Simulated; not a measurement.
# CHf, PBE: a self-consistent calculation at fixed positions

Program: an electronic-structure code (development build), plane waves with its own PAW datasets. The cell is strained, with displaced atoms. It was generated, and needn't be a real material.

## Input

Lengths are in Å, energies in eV and positions fractional. Keys for the starting density, mixing and convergence are left out.

```yaml
crystal:
  lattice:
    - [-0.013613, 2.301681, 2.348449]
    - [2.299815, 0.0106, 2.324236]
    - [2.306279, 2.283933, 0.004135]
  atoms:
    - { symbol: C, position: [0.023876, 0.968807, 0.026375] }
    - { symbol: Hf, position: [0.493221, 0.498785, 0.52043] }
kpoints:
  mp_grid: { grid: [7, 7, 7], shift: [0.5, 0.5, 0.0] }
magnetization:
  spin_polarized: false
scf:
  occupations: { method: methfessel_paxton, width: 0.093 }
  lower_state_search: "off"
hamiltonian:
  pseudopotentials: { kind: paw }
  xc: pbe
basis:
  ecutwfc: 420
```

## Result

- Free energy: -15974.0827 eV per cell, -7987.0413 eV per atom (its zero depends on the PAW datasets)
- Energy extrapolated to zero smearing: -15974.0827 eV per cell
- Valence electrons: 30
- k-points at the start of the run: 172
- Spin: not polarised

Electrons near each atom are the smooth valence density's integral over a sphere (radii in Å: C 1.06, Hf 1.40). The spheres may overlap, only waves up to 11 Å⁻¹ are summed, and the values aren't ionic charges.

| Atom | Electrons |
|---|---|
| C 1 | 3.93 |
| Hf 2 | 24.33 |

Long-wave Fourier components of the smooth valence density, as its integral over the cell times exp(-iG·r), in electrons:

| h k l | d, Å | Re | Im |
|---|---|---|---|
| 1 0 0 | 2.689 | -14.0 | -1.02 |
| 1 1 1 | 2.668 | -13.9 | 0.99 |
| 0 0 1 | 2.662 | -13.8 | 1.69 |
| 0 1 0 | 2.652 | -13.9 | 0.30 |
| 1 1 0 | 2.334 | 16.0 | 0.80 |
| 0 1 1 | 2.310 | 15.7 | -1.64 |
| 1 0 1 | 2.287 | 15.5 | -1.74 |
| 1 0 -1 | 1.649 | 9.78 | 1.58 |
| 2 1 1 | 1.644 | 9.82 | -0.51 |
| 1 2 1 | 1.635 | 9.74 | -0.59 |
| 1 -1 0 | 1.628 | 9.63 | 0.10 |
| 0 1 -1 | 1.624 | 9.51 | 1.45 |
| 1 1 2 | 1.623 | 9.40 | -2.02 |
| 2 1 0 | 1.412 | -6.59 | -0.67 |

This state isn't known to be the ground state.
